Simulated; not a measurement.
# CdNi3Ir, r2SCAN: a self-consistent calculation at fixed positions

Program: an electronic-structure code (development build), plane waves with its own PAW datasets. The cell is a known structure type with other elements put in, at an estimated volume. It was generated, and needn't be a real material.

## Input

Lengths are in Å, energies in eV and positions fractional. Keys for the starting density, mixing and convergence are left out.

```yaml
crystal:
  lattice:
    - [4.014848, 0.0, 0.0]
    - [0.0, 4.014848, 0.0]
    - [0.0, 0.0, 4.014848]
  atoms:
    - { symbol: Cd, position: [0.0, 0.0, 0.0] }
    - { symbol: Ni, position: [0.0, 0.5, 0.5] }
    - { symbol: Ni, position: [0.5, 0.0, 0.5] }
    - { symbol: Ni, position: [0.5, 0.5, 0.0] }
    - { symbol: Ir, position: [0.5, 0.5, 0.5] }
kpoints:
  mp_grid: { grid: [5, 5, 5], shift: [0.5, 0.5, 0.5] }
magnetization:
  spin_polarized: false
scf:
  occupations: { method: fermi_dirac, width: 0.0308 }
  lower_state_search: "off"
hamiltonian:
  pseudopotentials: { kind: paw }
  xc: r2scan
basis:
  ecutwfc: 500
```

## Result

- Free energy: -37742.1259 eV per cell, -7548.4252 eV per atom (its zero depends on the PAW datasets)
- Energy extrapolated to zero smearing: -37742.1140 eV per cell
- Valence electrons: 91
- k-points at the start of the run: 10
- Spin: not polarised

Electrons near each atom are the smooth valence density's integral over a sphere (radii in Å: Cd 1.40, Ni 1.38, Ir 1.40). The spheres may overlap, only waves up to 11 Å⁻¹ are summed, and the values aren't ionic charges.

| Atom | Electrons |
|---|---|
| Cd 1 | 18.72 |
| Ni 2 | 19.06 |
| Ni 3 | 19.06 |
| Ni 4 | 19.06 |
| Ir 5 | 18.47 |

Long-wave Fourier components of the smooth valence density, as its integral over the cell times exp(-iG·r), in electrons:

| h k l | d, Å | Re | Im |
|---|---|---|---|
| 0 0 1 | 4.015 | -11.9 | 0.00 |
| 0 1 0 | 4.015 | -11.9 | 0.00 |
| 1 0 0 | 4.015 | -11.9 | 0.00 |
| 0 1 1 | 2.839 | 9.06 | 0.00 |
| 0 1 -1 | 2.839 | 9.06 | 0.00 |
| 1 0 1 | 2.839 | 9.06 | 0.00 |
| 1 0 -1 | 2.839 | 9.06 | 0.00 |
| 1 1 0 | 2.839 | 9.06 | 0.00 |
| 1 -1 0 | 2.839 | 9.06 | 0.00 |
| 1 1 1 | 2.318 | 38.8 | 0.00 |
| 1 1 -1 | 2.318 | 38.8 | 0.00 |
| 1 -1 1 | 2.318 | 38.8 | 0.00 |
| 1 -1 -1 | 2.318 | 38.8 | 0.00 |
| 0 0 2 | 2.007 | 46.6 | 0.00 |

This state isn't known to be the ground state.
